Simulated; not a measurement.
# Au2NiNd, PBE: a self-consistent calculation at fixed positions

Program: an electronic-structure code (development build), plane waves with its own PAW datasets. The cell is a known structure type with other elements put in, then strained and with its atoms displaced. It was generated, and needn't be a real material.

## Input

Lengths are in Å, energies in eV and positions fractional. Keys for the starting density, mixing and convergence are left out.

```yaml
crystal:
  lattice:
    - [0.013229, 3.248434, 3.329623]
    - [3.297815, 0.11794, 3.224912]
    - [3.410533, 3.256441, 0.005222]
  atoms:
    - { symbol: Au, position: [0.298101, 0.250351, 0.208298] }
    - { symbol: Au, position: [0.683126, 0.739013, 0.768369] }
    - { symbol: Ni, position: [0.951456, 0.024933, 0.026062] }
    - { symbol: Nd, position: [0.462243, 0.453548, 0.525073] }
kpoints:
  mp_grid: { grid: [5, 5, 5], shift: [0.5, 0.0, 0.5] }
magnetization:
  spin_polarized: true
scf:
  occupations: { method: fermi_dirac }
hamiltonian:
  pseudopotentials: { kind: paw }
  xc: pbe
basis:
  ecutwfc: 420
```

## Result

- Free energy: -39469.2984 eV per cell, -9867.3246 eV per atom (its zero depends on the PAW datasets)
- Energy extrapolated to zero smearing: -39469.2147 eV per cell
- Valence electrons: 70
- k-points at the start of the run: 63
- Spin: collinear
- Total spin moment of the cell: about 3.1 μB

Electrons near each atom are the smooth valence density's integral over a sphere (radii in Å: Au 1.40, Ni 1.38, Nd 1.40). The spheres may overlap, only waves up to 11 Å⁻¹ are summed, and the values aren't ionic charges. The spin moments are the program's own, from other spheres that don't overlap.

| Atom | Electrons | Spin moment, μB |
|---|---|---|
| Au 1 | 18.10 | -0.01 |
| Au 2 | 18.10 | -0.01 |
| Ni 3 | 17.54 | -0.13 |
| Nd 4 | 11.91 | 2.98 |

Long-wave Fourier components of the smooth valence density, as its integral over the cell times exp(-iG·r), in electrons:

| h k l | d, Å | Re | Im |
|---|---|---|---|
| 1 1 1 | 3.830 | 12.8 | -2.39 |
| 0 0 1 | 3.816 | 11.6 | -0.73 |
| 1 0 0 | 3.807 | -3.75 | 1.94 |
| 0 1 0 | 3.647 | 5.85 | -4.70 |
| 0 1 1 | 3.345 | -4.15 | -6.21 |
| 1 1 0 | 3.272 | -2.78 | 3.66 |
| 1 0 1 | 3.190 | -3.12 | -0.67 |
| 1 0 -1 | 2.376 | 30.4 | 6.93 |
| 1 1 2 | 2.355 | 33.5 | 3.09 |
| 2 1 1 | 2.325 | 29.4 | 9.19 |
| 1 2 1 | 2.303 | 31.5 | 3.97 |
| 1 -1 0 | 2.264 | 30.6 | 5.34 |
| 0 1 -1 | 2.245 | 31.5 | 1.19 |
| 0 1 2 | 2.037 | 1.35 | -5.76 |

This state isn't known to be the ground state. An open f shell has many self-consistent states, and a run often ends in a higher one.
